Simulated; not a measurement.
# Zn2P2Ca, r2SCAN: a self-consistent calculation at fixed positions

Program: an electronic-structure code (development build), plane waves with its own PAW datasets. The cell is a known structure type with other elements put in, at an estimated volume, with no exact symmetry. It was generated, and needn't be a real material.

## Input

Lengths are in Å, energies in eV and positions fractional. Keys for the starting density, mixing and convergence are left out.

```yaml
crystal:
  lattice:
    - [1.96086857, 3.4773698, 0.02969024]
    - [-2.04574213, 3.52637125, 0.01774893]
    - [0.02021425, 0.04636755, 6.80600944]
  atoms:
    - { symbol: Zn, position: [0.354125, 0.31923, 0.635562] }
    - { symbol: Zn, position: [0.654158, 0.688886, 0.376784] }
    - { symbol: P, position: [0.336168, 0.329759, 0.260465] }
    - { symbol: P, position: [0.661902, 0.673923, 0.750128] }
    - { symbol: Ca, position: [0.984203, 0.009393, 0.99264] }
kpoints:
  mp_grid: { grid: [5, 5, 3], shift: [0.5, 0.5, 0.0] }
magnetization:
  spin_polarized: false
scf:
  occupations: { method: fermi_dirac }
  lower_state_search: "off"
hamiltonian:
  pseudopotentials: { kind: paw }
  xc: r2scan
basis:
  ecutwfc: 500
```

## Result

- Free energy: -9995.4685 eV per cell, -1999.0937 eV per atom (its zero depends on the PAW datasets)
- Energy extrapolated to zero smearing: -9995.4685 eV per cell
- Valence electrons: 44
- k-points at the start of the run: 38
- Spin: not polarised

Electrons near each atom are the smooth valence density's integral over a sphere (radii in Å: Zn 1.40, P 1.39, Ca 1.40). The spheres may overlap, only waves up to 11 Å⁻¹ are summed, and the values aren't ionic charges.

| Atom | Electrons |
|---|---|
| Zn 1 | 11.32 |
| Zn 2 | 11.31 |
| P 3 | 4.66 |
| P 4 | 4.70 |
| Ca 5 | 8.48 |

Long-wave Fourier components of the smooth valence density, as its integral over the cell times exp(-iG·r), in electrons:

| h k l | d, Å | Re | Im |
|---|---|---|---|
| 0 0 1 | 6.805 | -6.80 | 0.97 |
| 0 1 0 | 3.514 | -3.28 | -0.16 |
| 1 1 0 | 3.501 | -5.45 | 0.73 |
| 1 0 0 | 3.441 | -6.91 | 0.89 |
| 0 0 2 | 3.403 | 0.46 | 0.98 |
| 1 1 1 | 3.131 | 4.53 | 0.79 |
| 0 1 1 | 3.124 | 18.4 | -0.96 |
| 0 1 -1 | 3.120 | 2.56 | -0.61 |
| 1 1 -1 | 3.096 | 19.1 | -0.34 |
| 1 0 1 | 3.086 | 19.3 | -0.17 |
| 1 0 -1 | 3.056 | 5.81 | 0.40 |
| 1 1 2 | 2.457 | 18.7 | -1.16 |
| 0 1 2 | 2.446 | -7.60 | 1.45 |
| 0 1 -2 | 2.443 | 19.4 | 0.07 |

This state isn't known to be the ground state.
